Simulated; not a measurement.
# H3LiEu, PBE: a self-consistent calculation at fixed positions

Program: an electronic-structure code (development build), plane waves with its own PAW datasets. The cell is strained, with displaced atoms. It was generated, and needn't be a real material.

## Input

Lengths are in Å, energies in eV and positions fractional. Keys for the starting density, mixing and convergence are left out.

```yaml
crystal:
  lattice:
    - [3.7471, -0.001091, 0.000886]
    - [-0.001091, 3.75245, -4.8e-05]
    - [0.000886, -4.8e-05, 3.750312]
  atoms:
    - { symbol: H, position: [0.550317, 0.006045, 0.943836] }
    - { symbol: H, position: [0.034701, 0.493086, 0.053597] }
    - { symbol: H, position: [0.953315, 0.988563, 0.536259] }
    - { symbol: Li, position: [0.00076, 0.019021, 0.045877] }
    - { symbol: Eu, position: [0.40209, 0.55492, 0.541785] }
kpoints:
  mp_grid: { grid: [5, 5, 5], shift: [0.5, 0.5, 0.0] }
magnetization:
  spin_polarized: false
scf:
  occupations: { method: fermi_dirac }
  lower_state_search: "off"
hamiltonian:
  pseudopotentials: { kind: paw }
  xc: pbe
basis:
  ecutwfc: 420
```

## Result

- Free energy: -9014.0846 eV per cell, -1802.8169 eV per atom (its zero depends on the PAW datasets)
- Energy extrapolated to zero smearing: -9013.7013 eV per cell
- Valence electrons: 23
- k-points at the start of the run: 63
- Spin: not polarised

Electrons near each atom are the smooth valence density's integral over a sphere (radii in Å: H 0.66, Li 1.40, Eu 1.40). The spheres may overlap, only waves up to 11 Å⁻¹ are summed, and the values aren't ionic charges.

| Atom | Electrons |
|---|---|
| H 1 | 0.64 |
| H 2 | 0.66 |
| H 3 | 0.65 |
| Li 4 | 3.21 |
| Eu 5 | 14.79 |

Long-wave Fourier components of the smooth valence density, as its integral over the cell times exp(-iG·r), in electrons:

| h k l | d, Å | Re | Im |
|---|---|---|---|
| 0 1 0 | 3.752 | -7.80 | 3.65 |
| 0 0 1 | 3.750 | -8.22 | 2.59 |
| 1 0 0 | 3.747 | -6.36 | -6.36 |
| 0 1 -1 | 2.653 | 9.65 | -1.16 |
| 0 1 1 | 2.653 | 7.98 | -5.09 |
| 1 -1 0 | 2.652 | 6.01 | 7.78 |
| 1 0 1 | 2.651 | 8.96 | 2.00 |
| 1 1 0 | 2.651 | 9.34 | 2.70 |
| 1 0 -1 | 2.650 | 6.71 | 7.29 |
| 1 -1 1 | 2.166 | -5.14 | -4.30 |
| 1 -1 -1 | 2.165 | -2.36 | -5.63 |
| 1 1 1 | 2.165 | -6.83 | -0.49 |
| 1 1 -1 | 2.164 | -5.69 | -3.19 |
| 0 2 0 | 1.876 | 6.78 | -3.67 |

This state isn't known to be the ground state.
